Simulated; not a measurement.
# WO6CoSr, HSE06: a self-consistent calculation at fixed positions

Program: an electronic-structure code (development build), plane waves with its own PAW datasets. The cell is a crystal's, with a point defect. It was generated, and needn't be a real material.

## Input

Lengths are in Å, energies in eV and positions fractional. Keys for the starting density, mixing and convergence are left out.

```yaml
crystal:
  lattice:
    - [-0.003378, 4.056281, 4.018047]
    - [4.043681, -0.000395, 4.015063]
    - [4.050025, 4.05964, -0.006738]
  atoms:
    - { symbol: W, position: [0.996682, 0.001977, 0.996078] }
    - { symbol: O, position: [0.751213, 0.247856, 0.248648] }
    - { symbol: O, position: [0.247602, 0.751947, 0.249833] }
    - { symbol: O, position: [0.249688, 0.736468, 0.753837] }
    - { symbol: O, position: [0.750594, 0.252243, 0.751198] }
    - { symbol: O, position: [0.251728, 0.256656, 0.751075] }
    - { symbol: O, position: [0.746427, 0.748124, 0.2565] }
    - { symbol: Co, position: [0.497242, 0.499854, 0.499454] }
    - { symbol: Sr, position: [0.253332, 0.254894, 0.244577] }
kpoints:
  mp_grid: { grid: [2, 2, 2], shift: [0, 0, 0] }
magnetization:
  spin_polarized: false
scf:
  occupations: { method: fermi_dirac }
hamiltonian:
  pseudopotentials: { kind: paw }
  xc: hse06
basis:
  ecutwfc: 420
```

## Result

The hybrid ran on the mesh above. Its free energy and density were then corrected to a 4×4×4 mesh, by adding the change that a PBE run showed between the two meshes.

- Free energy: -22458.1909 eV per cell, -2495.3545 eV per atom (its zero depends on the PAW datasets)
- Valence electrons: 77
- k-points at the start of the run: 8
- Spin: not polarised

Electrons near each atom are the smooth valence density's integral over a sphere (radii in Å: W 1.40, O 0.95, Co 1.39, Sr 1.40). The spheres may overlap, only waves up to 11 Å⁻¹ are summed, and the values aren't ionic charges.

| Atom | Electrons |
|---|---|
| W 1 | 12.42 |
| O 2 | 5.62 |
| O 3 | 5.60 |
| O 4 | 5.61 |
| O 5 | 5.63 |
| O 6 | 5.62 |
| O 7 | 5.62 |
| Co 8 | 16.74 |
| Sr 9 | 7.94 |

Long-wave Fourier components of the smooth valence density, as its integral over the cell times exp(-iG·r), in electrons:

| h k l | d, Å | Re | Im |
|---|---|---|---|
| 0 0 1 | 4.674 | -4.21 | -6.49 |
| 1 0 0 | 4.669 | -4.65 | -6.72 |
| 0 1 0 | 4.664 | -5.38 | -6.83 |
| 1 1 1 | 4.663 | -4.75 | 6.69 |
| 1 0 1 | 4.058 | 27.1 | 0.30 |
| 0 1 1 | 4.048 | 27.1 | -0.86 |
| 1 1 0 | 4.020 | 27.0 | 1.16 |
| 1 1 2 | 2.867 | 14.3 | 0.13 |
| 1 -1 0 | 2.865 | 14.3 | 0.96 |
| 0 1 -1 | 2.857 | 14.2 | -0.06 |
| 1 0 -1 | 2.856 | 14.3 | -0.31 |
| 2 1 1 | 2.855 | 14.2 | 1.27 |
| 1 2 1 | 2.849 | 14.3 | -0.36 |
| 1 0 2 | 2.446 | -5.86 | 3.59 |

This state isn't known to be the ground state.
